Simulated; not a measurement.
# Li2Cu4O8, PBE +U: a self-consistent calculation at fixed positions

Program: an electronic-structure code (development build), plane waves with its own PAW datasets. The cell is a known structure type with other elements put in, at an estimated volume. It was generated, and needn't be a real material.

## Input

Lengths are in Å, energies in eV and positions fractional. Keys for the starting density, mixing and convergence are left out.

```yaml
crystal:
  lattice:
    - [0.0, 4.06939875, 4.06939875]
    - [4.06939875, 0.0, 4.06939875]
    - [4.06939875, 4.06939875, 0.0]
  atoms:
    - { symbol: Li, position: [0.125, 0.125, 0.125] }
    - { symbol: Li, position: [0.875, 0.875, 0.875] }
    - { symbol: Cu, position: [0.5, 0.5, 0.5] }
    - { symbol: Cu, position: [0.0, 0.5, 0.5] }
    - { symbol: Cu, position: [0.5, 0.5, 0.0] }
    - { symbol: Cu, position: [0.5, 0.0, 0.5] }
    - { symbol: O, position: [0.26122, 0.26122, 0.26122] }
    - { symbol: O, position: [0.28366, 0.73878, 0.73878] }
    - { symbol: O, position: [0.26122, 0.26122, 0.71634] }
    - { symbol: O, position: [0.73878, 0.28366, 0.73878] }
    - { symbol: O, position: [0.71634, 0.26122, 0.26122] }
    - { symbol: O, position: [0.73878, 0.73878, 0.73878] }
    - { symbol: O, position: [0.26122, 0.71634, 0.26122] }
    - { symbol: O, position: [0.73878, 0.73878, 0.28366] }
kpoints:
  mp_grid: { grid: [4, 4, 4], shift: [0.0, 0.0, 0.0] }
magnetization:
  spin_polarized: true
scf:
  occupations: { method: gaussian, width: 0.2506 }
hamiltonian:
  pseudopotentials: { kind: paw }
  xc: pbe
  hubbard:
    projectors: all-electron-ortho-atomic
    sites: [{ species: Cu, l: d, u: 3.61, j: 0.98 }]
basis:
  ecutwfc: 420
```

## Result

- Free energy: -31436.1191 eV per cell, -2245.4371 eV per atom (its zero depends on the PAW datasets)
- Energy extrapolated to zero smearing: -31436.0244 eV per cell
- Valence electrons: 130
- k-points at the start of the run: 8
- Spin: collinear
- Total spin moment of the cell: about 6.0 μB

Electrons near each atom are the smooth valence density's integral over a sphere (radii in Å: Li 1.40, Cu 1.40, O 0.95). The spheres may overlap, only waves up to 11 Å⁻¹ are summed, and the values aren't ionic charges. The spin moments are the program's own, from other spheres that don't overlap.

| Atom | Electrons | Spin moment, μB |
|---|---|---|
| Li 1 | 3.85 | 0.01 |
| Li 2 | 3.85 | 0.01 |
| Cu 3 | 19.53 | 0.74 |
| Cu 4 | 19.53 | 0.74 |
| Cu 5 | 19.53 | 0.74 |
| Cu 6 | 19.53 | 0.74 |
| O 7 | 5.62 | 0.34 |
| O 8 | 5.62 | 0.34 |
| O 9 | 5.62 | 0.34 |
| O 10 | 5.62 | 0.34 |
| O 11 | 5.62 | 0.34 |
| O 12 | 5.62 | 0.34 |
| O 13 | 5.62 | 0.34 |
| O 14 | 5.62 | 0.34 |

Long-wave Fourier components of the smooth valence density, as its integral over the cell times exp(-iG·r), in electrons:

| h k l | d, Å | Re | Im |
|---|---|---|---|
| 0 0 1 | 4.699 | -34.4 | 0.00 |
| 0 1 0 | 4.699 | -34.4 | 0.00 |
| 1 0 0 | 4.699 | -34.4 | 0.00 |
| 1 1 1 | 4.699 | 34.4 | 0.00 |
| 0 1 -1 | 2.877 | 4.41 | 0.00 |
| 1 0 -1 | 2.877 | 4.41 | 0.00 |
| 1 1 2 | 2.877 | -4.41 | 0.00 |
| 1 2 1 | 2.877 | -4.41 | 0.00 |
| 1 -1 0 | 2.877 | 4.41 | 0.00 |
| 2 1 1 | 2.877 | -4.41 | 0.00 |
| 0 1 2 | 2.454 | -27.3 | 0.00 |
| 0 2 1 | 2.454 | -27.3 | 0.00 |
| 1 0 2 | 2.454 | -27.3 | 0.00 |
| 1 1 -1 | 2.454 | 27.3 | 0.00 |

This state isn't known to be the ground state.
